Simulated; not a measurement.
# Na6Al2Ta4, PBE: a self-consistent calculation at fixed positions

Program: an electronic-structure code (development build), plane waves with its own PAW datasets. The cell is a known structure type with other elements put in, then strained and with its atoms displaced. It was generated, and needn't be a real material.

## Input

Lengths are in Å, energies in eV and positions fractional. Keys for the starting density, mixing and convergence are left out.

```yaml
crystal:
  lattice:
    - [-0.024741, 0.017744, 6.061335]
    - [6.806987, -0.014885, -0.027574]
    - [3.401365, 6.509923, -3.025192]
  atoms:
    - { symbol: Na, position: [0.230672, 0.498532, 0.007699] }
    - { symbol: Na, position: [0.761902, 0.510712, 0.005283] }
    - { symbol: Al, position: [0.243061, 0.009051, 0.99396] }
    - { symbol: Al, position: [0.751048, 0.016558, 0.988712] }
    - { symbol: Ta, position: [0.101086, 0.09677, 0.188453] }
    - { symbol: Ta, position: [0.898612, 0.904751, 0.808656] }
    - { symbol: Ta, position: [0.379043, 0.323749, 0.78994] }
    - { symbol: Ta, position: [0.597261, 0.711843, 0.190595] }
    - { symbol: Na, position: [0.301055, 0.969074, 0.627453] }
    - { symbol: Na, position: [0.721286, 0.981188, 0.358822] }
    - { symbol: Na, position: [0.190835, 0.623177, 0.400432] }
    - { symbol: Na, position: [0.808033, 0.37663, 0.60175] }
kpoints:
  mp_grid: { grid: [3, 3, 3], shift: [0.5, 0.5, 0.0] }
magnetization:
  spin_polarized: false
scf:
  occupations: { method: fermi_dirac, width: 0.0139 }
  lower_state_search: "off"
hamiltonian:
  pseudopotentials: { kind: paw }
  xc: pbe
basis:
  ecutwfc: 420
```

## Result

- Free energy: -49700.7301 eV per cell, -4141.7275 eV per atom (its zero depends on the PAW datasets)
- Energy extrapolated to zero smearing: -49700.7240 eV per cell
- Valence electrons: 112
- k-points at the start of the run: 14
- Spin: not polarised

Electrons near each atom are the smooth valence density's integral over a sphere (radii in Å: Na 1.40, Al 1.40, Ta 1.40). The spheres may overlap, only waves up to 11 Å⁻¹ are summed, and the values aren't ionic charges.

| Atom | Electrons |
|---|---|
| Na 1 | 8.61 |
| Na 2 | 8.59 |
| Al 3 | 3.10 |
| Al 4 | 3.03 |
| Ta 5 | 11.28 |
| Ta 6 | 11.25 |
| Ta 7 | 11.09 |
| Ta 8 | 11.16 |
| Na 9 | 8.39 |
| Na 10 | 8.49 |
| Na 11 | 8.48 |
| Na 12 | 8.45 |

Long-wave Fourier components of the smooth valence density, as its integral over the cell times exp(-iG·r), in electrons:

| h k l | d, Å | Re | Im |
|---|---|---|---|
| 0 0 1 | 6.526 | 11.7 | -0.33 |
| 0 1 0 | 6.046 | 2.85 | 3.40 |
| 0 1 1 | 6.025 | 5.26 | -2.19 |
| 1 0 0 | 5.510 | 4.17 | -0.85 |
| 1 0 -1 | 5.485 | -2.68 | 0.77 |
| 1 -1 -1 | 4.545 | 2.19 | 1.61 |
| 1 1 0 | 4.508 | 0.89 | -0.08 |
| 1 -1 0 | 3.743 | 11.9 | 3.51 |
| 1 -1 -2 | 3.717 | -12.9 | -5.37 |
| 1 1 1 | 3.712 | -14.3 | 1.26 |
| 1 1 -1 | 3.707 | 5.95 | -2.05 |
| 0 1 -1 | 3.673 | -21.2 | 1.17 |
| 0 1 2 | 3.659 | -28.4 | 1.44 |
| 1 0 1 | 3.544 | 3.67 | 0.42 |

This state isn't known to be the ground state.
